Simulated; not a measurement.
# Cu4Sr2O5, PBE: a self-consistent calculation at fixed positions

Program: an electronic-structure code (development build), plane waves with its own PAW datasets. The cell is a crystal's, with a point defect. It was generated, and needn't be a real material.

## Input

Lengths are in Å, energies in eV and positions fractional. Keys for the starting density, mixing and convergence are left out.

```yaml
crystal:
  lattice:
    - [4.010167, -0.009316, 0.023927]
    - [-0.025477, 11.023845, -0.020625]
    - [0.020204, -0.006368, 3.369886]
  atoms:
    - { symbol: Cu, position: [0.743849, 0.074939, 0.249206] }
    - { symbol: Cu, position: [0.765595, 0.436758, 0.24708] }
    - { symbol: Cu, position: [0.261586, 0.926708, 0.777047] }
    - { symbol: Cu, position: [0.23484, 0.57091, 0.742246] }
    - { symbol: Sr, position: [0.246709, 0.244998, 0.740112] }
    - { symbol: Sr, position: [0.758553, 0.757254, 0.237761] }
    - { symbol: O, position: [0.274004, 0.074252, 0.254124] }
    - { symbol: O, position: [0.243436, 0.438023, 0.243354] }
    - { symbol: O, position: [0.74588, 0.925004, 0.748964] }
    - { symbol: O, position: [0.756237, 0.563524, 0.816792] }
    - { symbol: O, position: [0.258572, 0.751659, 0.462752] }
kpoints:
  mp_grid: { grid: [5, 2, 5], shift: [0.0, 0.5, 0.5] }
magnetization:
  spin_polarized: false
scf:
  occupations: { method: fermi_dirac }
  lower_state_search: "off"
hamiltonian:
  pseudopotentials: { kind: paw }
  xc: pbe
basis:
  ecutwfc: 420
```

## Result

- Free energy: -36424.5961 eV per cell, -3311.3269 eV per atom (its zero depends on the PAW datasets)
- Energy extrapolated to zero smearing: -36424.4943 eV per cell
- Valence electrons: 126
- k-points at the start of the run: 25
- Spin: not polarised

Electrons near each atom are the smooth valence density's integral over a sphere (radii in Å: Cu 1.40, Sr 1.40, O 0.95). The spheres may overlap, only waves up to 11 Å⁻¹ are summed, and the values aren't ionic charges.

| Atom | Electrons |
|---|---|
| Cu 1 | 18.59 |
| Cu 2 | 18.69 |
| Cu 3 | 18.52 |
| Cu 4 | 18.54 |
| Sr 5 | 8.09 |
| Sr 6 | 8.44 |
| O 7 | 5.61 |
| O 8 | 5.59 |
| O 9 | 5.61 |
| O 10 | 5.61 |
| O 11 | 5.65 |

Long-wave Fourier components of the smooth valence density, as its integral over the cell times exp(-iG·r), in electrons:

| h k l | d, Å | Re | Im |
|---|---|---|---|
| 0 1 0 | 11.024 | -0.28 | 6.71 |
| 0 2 0 | 5.512 | 37.3 | -1.02 |
| 1 0 0 | 4.010 | 1.00 | -4.87 |
| 1 -1 0 | 3.774 | -17.5 | -0.25 |
| 1 1 0 | 3.763 | 6.46 | -0.21 |
| 0 3 0 | 3.675 | -7.68 | -4.61 |
| 0 0 1 | 3.370 | -0.44 | -1.93 |
| 1 -2 0 | 3.250 | 0.38 | 5.43 |
| 1 2 0 | 3.236 | 0.76 | 5.51 |
| 0 1 -1 | 3.226 | 22.6 | -2.99 |
| 0 1 1 | 3.219 | -21.4 | -2.01 |
| 0 2 -1 | 2.880 | 8.59 | 1.54 |
| 0 2 1 | 2.870 | 4.78 | 1.41 |
| 0 4 0 | 2.756 | -1.47 | 0.06 |

This state isn't known to be the ground state.
